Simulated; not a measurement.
# Ca4Ir4O11, a composed functional: a self-consistent calculation at fixed positions

Program: an electronic-structure code (development build), plane waves with its own PAW datasets. The cell is a crystal's, with a point defect. It was generated, and needn't be a real material.

## Input

Lengths are in Å, energies in eV and positions fractional. Keys for the starting density, mixing and convergence are left out.

```yaml
crystal:
  lattice:
    - [6.200144, -0.010103, -0.015716]
    - [1.557994, -4.907565, -0.015696]
    - [3.118361, -0.022437, -7.271513]
  atoms:
    - { symbol: Ca, position: [0.11469, 0.515093, 0.990162] }
    - { symbol: Ca, position: [0.59305, 0.481524, 0.022907] }
    - { symbol: Ca, position: [0.107907, 0.495382, 0.51887] }
    - { symbol: Ca, position: [0.608834, 0.481847, 0.507514] }
    - { symbol: Ir, position: [0.123991, 0.994252, 0.757516] }
    - { symbol: Ir, position: [0.621538, 0.022256, 0.750952] }
    - { symbol: Ir, position: [0.369329, 0.010074, 0.250247] }
    - { symbol: Ir, position: [0.876631, 0.018123, 0.242666] }
    - { symbol: O, position: [0.470654, 0.138772, 0.0082] }
    - { symbol: O, position: [0.953522, 0.170725, 0.995406] }
    - { symbol: O, position: [0.283658, 0.858157, 0.498532] }
    - { symbol: O, position: [0.776212, 0.864284, 0.512989] }
    - { symbol: O, position: [0.898394, 0.766936, 0.812287] }
    - { symbol: O, position: [0.023561, 0.235787, 0.305438] }
    - { symbol: O, position: [0.535222, 0.251418, 0.308848] }
    - { symbol: O, position: [0.222734, 0.744593, 0.200112] }
    - { symbol: O, position: [0.718601, 0.744097, 0.218119] }
    - { symbol: O, position: [0.325789, 0.265941, 0.71229] }
    - { symbol: O, position: [0.848381, 0.228537, 0.708629] }
kpoints:
  mp_grid: { grid: [4, 4, 3], shift: [0.5, 0.0, 0.5] }
magnetization:
  spin_polarized: false
scf:
  occupations: { method: cold, width: 0.0887 }
  lower_state_search: "off"
hamiltonian:
  pseudopotentials: { kind: paw }
  xc: { exchange: rpbe, correlation: pbe }
basis:
  ecutwfc: 420
```

## Result

- Free energy: -61340.2621 eV per cell, -3228.4348 eV per atom (its zero depends on the PAW datasets)
- Energy extrapolated to zero smearing: -61340.2620 eV per cell
- Valence electrons: 174
- k-points at the start of the run: 24
- Spin: not polarised

Electrons near each atom are the smooth valence density's integral over a sphere (radii in Å: Ca 1.40, Ir 1.40, O 0.95). The spheres may overlap, only waves up to 11 Å⁻¹ are summed, and the values aren't ionic charges.

| Atom | Electrons |
|---|---|
| Ca 1 | 8.67 |
| Ca 2 | 8.76 |
| Ca 3 | 8.60 |
| Ca 4 | 8.66 |
| Ir 5 | 16.60 |
| Ir 6 | 16.70 |
| Ir 7 | 16.70 |
| Ir 8 | 16.72 |
| O 9 | 5.86 |
| O 10 | 5.82 |
| O 11 | 5.77 |
| O 12 | 5.75 |
| O 13 | 5.77 |
| O 14 | 5.82 |
| O 15 | 5.78 |
| O 16 | 5.73 |
| O 17 | 5.71 |
| O 18 | 5.76 |
| O 19 | 5.84 |

Long-wave Fourier components of the smooth valence density, as its integral over the cell times exp(-iG·r), in electrons:

| h k l | d, Å | Re | Im |
|---|---|---|---|
| 0 0 1 | 7.263 | -0.30 | -4.32 |
| 1 0 1 | 5.478 | 0.48 | 6.59 |
| 1 0 0 | 5.465 | 4.26 | 2.40 |
| 0 1 0 | 4.905 | 37.1 | -10.8 |
| 1 1 1 | 4.313 | -7.68 | -0.94 |
| 1 1 0 | 4.296 | 2.29 | 7.12 |
| 0 1 1 | 4.074 | 4.40 | -4.42 |
| 0 1 -1 | 4.056 | -3.73 | -5.01 |
| 1 0 2 | 3.751 | -4.37 | 2.10 |
| 1 0 -1 | 3.739 | 3.37 | -5.57 |
| 0 0 2 | 3.632 | -28.8 | -3.45 |
| 1 1 2 | 3.311 | -0.26 | -4.29 |
| 1 1 -1 | 3.288 | 7.82 | 6.00 |
| 1 -1 0 | 3.229 | 0.48 | -3.33 |

This state isn't known to be the ground state.
